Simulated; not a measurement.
# HfAg2Sn2, PBEsol: a self-consistent calculation at fixed positions

Program: an electronic-structure code (development build), plane waves with its own PAW datasets. The cell is a known structure type with other elements put in, at an estimated volume, with no exact symmetry. It was generated, and needn't be a real material.

## Input

Lengths are in Å, energies in eV and positions fractional. Keys for the starting density, mixing and convergence are left out.

```yaml
crystal:
  lattice:
    - [0.02617467, 4.55181787, 0.02550106]
    - [4.94147988, 0.02617467, 0.12211546]
    - [2.33975248, 2.25890974, -5.09321276]
  atoms:
    - { symbol: Hf, position: [0.9845, 0.983123, 0.008818] }
    - { symbol: Ag, position: [0.76958, 0.251399, 0.501896] }
    - { symbol: Ag, position: [0.257807, 0.764411, 0.491811] }
    - { symbol: Sn, position: [0.391768, 0.367381, 0.236567] }
    - { symbol: Sn, position: [0.617333, 0.610676, 0.758097] }
kpoints:
  mp_grid: { grid: [4, 4, 4], shift: [0.0, 0.0, 0.5] }
magnetization:
  spin_polarized: false
scf:
  occupations: { method: fermi_dirac }
  lower_state_search: "off"
hamiltonian:
  pseudopotentials: { kind: paw }
  xc: pbesol
basis:
  ecutwfc: 420
```

## Result

- Free energy: -42539.7989 eV per cell, -8507.9598 eV per atom (its zero depends on the PAW datasets)
- Energy extrapolated to zero smearing: -42539.7499 eV per cell
- Valence electrons: 92
- k-points at the start of the run: 32
- Spin: not polarised

Electrons near each atom are the smooth valence density's integral over a sphere (radii in Å: Hf 1.40, Ag 1.40, Sn 1.40). The spheres may overlap, only waves up to 11 Å⁻¹ are summed, and the values aren't ionic charges.

| Atom | Electrons |
|---|---|
| Hf 1 | 23.54 |
| Ag 2 | 18.17 |
| Ag 3 | 18.17 |
| Sn 4 | 12.48 |
| Sn 5 | 12.48 |

Long-wave Fourier components of the smooth valence density, as its integral over the cell times exp(-iG·r), in electrons:

| h k l | d, Å | Re | Im |
|---|---|---|---|
| 0 0 1 | 5.162 | -9.08 | -1.85 |
| 0 1 0 | 4.547 | 6.90 | 1.12 |
| 0 1 1 | 4.365 | 5.05 | -0.27 |
| 1 0 0 | 4.182 | 5.92 | 2.36 |
| 1 0 1 | 4.148 | 4.00 | 1.18 |
| 1 1 1 | 3.364 | 9.02 | 6.92 |
| 1 -1 0 | 3.329 | 8.97 | -0.89 |
| 0 1 -1 | 2.895 | 25.0 | 3.37 |
| 1 1 0 | 2.877 | 42.1 | 0.14 |
| 1 -1 1 | 2.833 | 40.7 | -1.47 |
| 1 1 2 | 2.763 | 40.2 | -0.73 |
| 1 -1 -1 | 2.763 | 41.6 | -0.77 |
| 1 0 -1 | 2.760 | 24.9 | 2.10 |
| 0 1 2 | 2.756 | 25.0 | 0.87 |

This state isn't known to be the ground state.
